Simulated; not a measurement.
# SnB2N7, a composed functional: a self-consistent calculation at fixed positions

Program: an electronic-structure code (development build), plane waves with its own PAW datasets. The cell is a known structure type with other elements put in, then strained and with its atoms displaced. It was generated, and needn't be a real material.

## Input

Lengths are in Å, energies in eV and positions fractional. Keys for the starting density, mixing and convergence are left out.

```yaml
crystal:
  lattice:
    - [2.336425, 4.048834, -0.006]
    - [-2.340582, 4.051234, -0.003912]
    - [-2.341404, 1.345157, 4.9571]
  atoms:
    - { symbol: Sn, position: [0.505936, 0.999544, 0.510874] }
    - { symbol: B, position: [0.274279, 0.474682, 0.806962] }
    - { symbol: B, position: [0.742656, 0.518782, 0.185661] }
    - { symbol: "N", position: [0.513776, 0.247502, 0.712115] }
    - { symbol: "N", position: [0.221916, 0.789825, 0.726745] }
    - { symbol: "N", position: [0.973191, 0.510237, 0.73221] }
    - { symbol: "N", position: [0.463482, 0.734649, 0.272404] }
    - { symbol: "N", position: [0.77378, 0.209125, 0.279126] }
    - { symbol: "N", position: [0.031872, 0.518897, 0.258885] }
    - { symbol: "N", position: [0.984233, 0.017898, 0.998894] }
kpoints:
  mp_grid: { grid: [5, 5, 4], shift: [0.0, 0.5, 0.0] }
magnetization:
  spin_polarized: false
scf:
  occupations: { method: fermi_dirac }
  lower_state_search: "off"
hamiltonian:
  pseudopotentials: { kind: paw }
  xc: { exchange: { slater: 0.35, rpw86: 0.65 }, correlation: pbe }
total_charge: -1
basis:
  ecutwfc: 420
```

## Result

- Free energy: -8937.3424 eV per cell, -893.7342 eV per atom (its zero depends on the PAW datasets)
- Energy extrapolated to zero smearing: -8937.2513 eV per cell
- Valence electrons: 56
- k-points at the start of the run: 51
- Spin: not polarised

Electrons near each atom are the smooth valence density's integral over a sphere (radii in Å: Sn 1.40, B 1.15, N 1.02). The spheres may overlap, only waves up to 11 Å⁻¹ are summed, and the values aren't ionic charges.

| Atom | Electrons |
|---|---|
| Sn 1 | 12.98 |
| B 2 | 5.65 |
| B 3 | 5.38 |
| N 4 | 5.03 |
| N 5 | 5.15 |
| N 6 | 4.98 |
| N 7 | 4.82 |
| N 8 | 5.14 |
| N 9 | 4.90 |
| N 10 | 4.21 |

Long-wave Fourier components of the smooth valence density, as its integral over the cell times exp(-iG·r), in electrons:

| h k l | d, Å | Re | Im |
|---|---|---|---|
| 0 0 1 | 4.958 | -9.00 | 0.78 |
| 1 1 0 | 3.910 | -4.26 | 1.48 |
| 0 1 1 | 3.909 | -6.03 | 1.09 |
| 1 0 0 | 3.904 | -4.96 | 0.06 |
| 0 1 0 | 3.559 | 3.55 | 0.21 |
| 1 0 -1 | 3.559 | 5.31 | 0.67 |
| 1 1 1 | 3.553 | 3.81 | -2.41 |
| 1 1 -1 | 2.742 | 15.9 | 0.54 |
| 0 1 2 | 2.739 | 16.7 | -1.63 |
| 1 0 1 | 2.736 | 16.9 | -0.58 |
| 0 0 2 | 2.479 | -8.22 | -1.56 |
| 1 0 -2 | 2.399 | -5.00 | -0.06 |
| 0 1 -1 | 2.398 | -4.85 | -0.74 |
| 1 1 2 | 2.395 | -4.52 | 1.12 |

This state isn't known to be the ground state.
